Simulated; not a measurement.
# O4AsB, PBE0: a self-consistent calculation at fixed positions

Program: an electronic-structure code (development build), plane waves with its own PAW datasets. The cell matches entry 1534965 of the Crystallography Open Database, at 1.045 times its volume per atom.

## Input

Lengths are in Å, energies in eV and positions fractional. Keys for the starting density, mixing and convergence are left out.

```yaml
crystal:
  lattice:
    - [0.0, 4.532159, 0.0]
    - [4.532159, 0.0, 0.0]
    - [2.266079, 2.266079, -3.457596]
  atoms:
    - { symbol: O, position: [0.40589, 0.29022, 0.73524] }
    - { symbol: O, position: [0.70978, 0.14113, 0.26476] }
    - { symbol: O, position: [0.85887, 0.97454, 0.73524] }
    - { symbol: O, position: [0.02546, 0.59411, 0.26476] }
    - { symbol: As, position: [0.0, 0.0, 0.0] }
    - { symbol: B, position: [0.75, 0.25, 0.5] }
kpoints:
  mp_grid: { grid: [3, 3, 3], shift: [0, 0, 0] }
magnetization:
  spin_polarized: false
scf:
  occupations: { method: fermi_dirac, width: 0.0163 }
hamiltonian:
  pseudopotentials: { kind: paw }
  xc: pbe0
basis:
  ecutwfc: 420
```

## Result

The hybrid ran on the mesh above. Its free energy and density were then corrected to a 5×5×5 mesh, by adding the change that a PBE run showed between the two meshes.

- Free energy: -7282.8490 eV per cell, -1213.8082 eV per atom (its zero depends on the PAW datasets)
- Valence electrons: 42
- k-points at the start of the run: 6
- Spin: not polarised

Electrons near each atom are the smooth valence density's integral over a sphere (radii in Å: O 0.95, As 1.40, B 1.15). The spheres may overlap, only waves up to 11 Å⁻¹ are summed, and the values aren't ionic charges.

| Atom | Electrons |
|---|---|
| O 1 | 5.92 |
| O 2 | 5.92 |
| O 3 | 5.92 |
| O 4 | 5.92 |
| As 5 | 16.55 |
| B 6 | 4.71 |

Long-wave Fourier components of the smooth valence density, as its integral over the cell times exp(-iG·r), in electrons:

| h k l | d, Å | Re | Im |
|---|---|---|---|
| 0 1 1 | 3.791 | 13.7 | 6.65 |
| 1 0 1 | 3.791 | 13.7 | -6.65 |
| 0 1 0 | 3.791 | 13.7 | -6.65 |
| 1 0 0 | 3.791 | 13.7 | 6.65 |
| 0 0 1 | 3.458 | 7.42 | 0.00 |
| 1 -1 0 | 3.205 | 7.40 | 0.00 |
| 1 1 1 | 3.205 | 7.40 | 0.00 |
| 1 1 2 | 2.350 | 9.02 | -12.3 |
| 1 -1 1 | 2.350 | 9.02 | 12.3 |
| 1 -1 -1 | 2.350 | 9.02 | -12.3 |
| 1 1 0 | 2.350 | 9.02 | 12.3 |
| 0 2 1 | 2.266 | -0.96 | 0.00 |
| 2 0 1 | 2.266 | -0.96 | 0.00 |
| 0 1 2 | 2.055 | 5.30 | 2.25 |

This state isn't known to be the ground state.
